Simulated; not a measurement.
# Se2Na2As2, a composed functional: a self-consistent calculation at fixed positions

Program: an electronic-structure code (development build), plane waves with its own PAW datasets. The cell is a known structure type with other elements put in, then strained and with its atoms displaced. It was generated, and needn't be a real material.

## Input

Lengths are in Å, energies in eV and positions fractional. Keys for the starting density, mixing and convergence are left out.

```yaml
crystal:
  lattice:
    - [4.64424, 0.010908, 0.041305]
    - [0.010908, 4.572955, 0.021812]
    - [0.066674, 0.03521, 7.6925]
  atoms:
    - { symbol: Se, position: [0.997347, 0.957343, 0.978687] }
    - { symbol: Se, position: [0.49664, 0.537566, 0.989982] }
    - { symbol: Na, position: [0.495695, 0.954487, 0.644387] }
    - { symbol: Na, position: [0.985309, 0.548383, 0.336119] }
    - { symbol: As, position: [0.511286, 0.032287, 0.234974] }
    - { symbol: As, position: [0.960037, 0.525654, 0.785405] }
kpoints:
  mp_grid: { grid: [4, 4, 3], shift: [0.0, 0.0, 0.5] }
magnetization:
  spin_polarized: false
scf:
  occupations: { method: fermi_dirac }
  lower_state_search: "off"
hamiltonian:
  pseudopotentials: { kind: paw }
  xc: { exchange: b88, correlation: pbe }
basis:
  ecutwfc: 420
```

## Result

- Free energy: -23670.1252 eV per cell, -3945.0209 eV per atom (its zero depends on the PAW datasets)
- Energy extrapolated to zero smearing: -23670.0421 eV per cell
- Valence electrons: 80
- k-points at the start of the run: 26
- Spin: not polarised

Electrons near each atom are the smooth valence density's integral over a sphere (radii in Å: Se 1.40, Na 1.40, As 1.40). The spheres may overlap, only waves up to 11 Å⁻¹ are summed, and the values aren't ionic charges.

| Atom | Electrons |
|---|---|
| Se 1 | 14.84 |
| Se 2 | 14.78 |
| Na 3 | 8.19 |
| Na 4 | 8.17 |
| As 5 | 13.68 |
| As 6 | 13.83 |

Long-wave Fourier components of the smooth valence density, as its integral over the cell times exp(-iG·r), in electrons:

| h k l | d, Å | Re | Im |
|---|---|---|---|
| 0 0 1 | 7.691 | 24.6 | 2.00 |
| 1 0 0 | 4.644 | -0.46 | 4.43 |
| 0 1 0 | 4.573 | -0.06 | 10.5 |
| 1 0 1 | 4.006 | 0.80 | 12.0 |
| 0 1 1 | 3.947 | -6.90 | -6.26 |
| 1 0 -1 | 3.945 | 3.33 | -11.1 |
| 0 1 -1 | 3.915 | 2.19 | 14.2 |
| 0 0 2 | 3.846 | -2.58 | 7.13 |
| 1 1 0 | 3.266 | -11.7 | 1.99 |
| 1 -1 0 | 3.251 | -10.9 | -6.43 |
| 1 1 1 | 3.027 | 31.3 | 3.81 |
| 1 -1 1 | 3.000 | 24.2 | 2.55 |
| 1 -1 -1 | 2.988 | 25.7 | -3.87 |
| 1 0 2 | 2.988 | -2.39 | 16.5 |

This state isn't known to be the ground state.
